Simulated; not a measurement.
# SrAs4Rh6, a composed functional: a self-consistent calculation at fixed positions

Program: an electronic-structure code (development build), plane waves with its own PAW datasets. The cell is a slab in vacuum. It was generated, and needn't be a real material.

## Input

Lengths are in Å, energies in eV and positions fractional. Keys for the starting density, mixing and convergence are left out.

```yaml
crystal:
  lattice:
    - [7.452735, 0.0, 0.0]
    - [-3.59141, 6.339765, 0.0]
    - [0.0, 0.0, 19.16036989]
  atoms:
    - { symbol: Sr, position: [0.00668, 0.98498, 0.55606699] }
    - { symbol: As, position: [0.830466, 0.203148, 0.45315352] }
    - { symbol: As, position: [0.359505, 0.170623, 0.451013] }
    - { symbol: As, position: [0.802821, 0.632445, 0.45303512] }
    - { symbol: Rh, position: [0.546525, 0.454986, 0.55400791] }
    - { symbol: Rh, position: [0.948081, 0.485657, 0.55424645] }
    - { symbol: Rh, position: [0.554295, 0.067774, 0.556376] }
    - { symbol: As, position: [0.317565, 0.651259, 0.55308667] }
    - { symbol: Rh, position: [0.194557, 0.787572, 0.45042676] }
    - { symbol: Rh, position: [0.620989, 0.789801, 0.45248699] }
    - { symbol: Rh, position: [0.209045, 0.40499, 0.443624] }
kpoints:
  mp_grid: { grid: [3, 3, 1], shift: [0.0, 0.5, 0.0] }
magnetization:
  spin_polarized: false
scf:
  occupations: { method: fermi_dirac }
  lower_state_search: "off"
hamiltonian:
  pseudopotentials: { kind: paw }
  xc: { exchange: r2scan, correlation: pbe }
efield:
  axis: 3
  dipole_correction: true
basis:
  ecutwfc: 500
```

## Result

- Free energy: -61495.0181 eV per cell, -5590.4562 eV per atom (its zero depends on the PAW datasets)
- Energy extrapolated to zero smearing: -61494.8662 eV per cell
- Valence electrons: 172
- k-points at the start of the run: 5
- Spin: not polarised

Electrons near each atom are the smooth valence density's integral over a sphere (radii in Å: Sr 1.40, As 1.40, Rh 1.40). The spheres may overlap, only waves up to 11 Å⁻¹ are summed, and the values aren't ionic charges.

| Atom | Electrons |
|---|---|
| Sr 1 | 8.02 |
| As 2 | 13.99 |
| As 3 | 14.04 |
| As 4 | 14.35 |
| Rh 5 | 16.03 |
| Rh 6 | 16.14 |
| Rh 7 | 15.98 |
| As 8 | 14.15 |
| Rh 9 | 16.18 |
| Rh 10 | 16.31 |
| Rh 11 | 16.16 |

Long-wave Fourier components of the smooth valence density, as its integral over the cell times exp(-iG·r), in electrons:

| h k l | d, Å | Re | Im |
|---|---|---|---|
| 0 0 1 | 19.160 | -161 | -3.84 |
| 0 0 2 | 9.580 | 130 | 7.71 |
| 1 0 0 | 6.484 | -11.9 | -2.55 |
| 0 0 3 | 6.387 | -86.1 | -11.4 |
| 1 -1 0 | 6.365 | -14.3 | 1.94 |
| 0 1 0 | 6.340 | -19.9 | 5.92 |
| 1 0 1 | 6.142 | 7.99 | -2.33 |
| 1 0 -1 | 6.142 | 14.2 | 6.62 |
| 1 -1 1 | 6.040 | 16.1 | -8.06 |
| 1 -1 -1 | 6.040 | 10.6 | 4.59 |
| 0 1 1 | 6.019 | 20.2 | -9.19 |
| 0 1 -1 | 6.019 | 17.0 | -2.36 |
| 1 0 2 | 5.370 | -3.53 | 7.16 |
| 1 0 -2 | 5.370 | -14.3 | -9.18 |

This state isn't known to be the ground state.
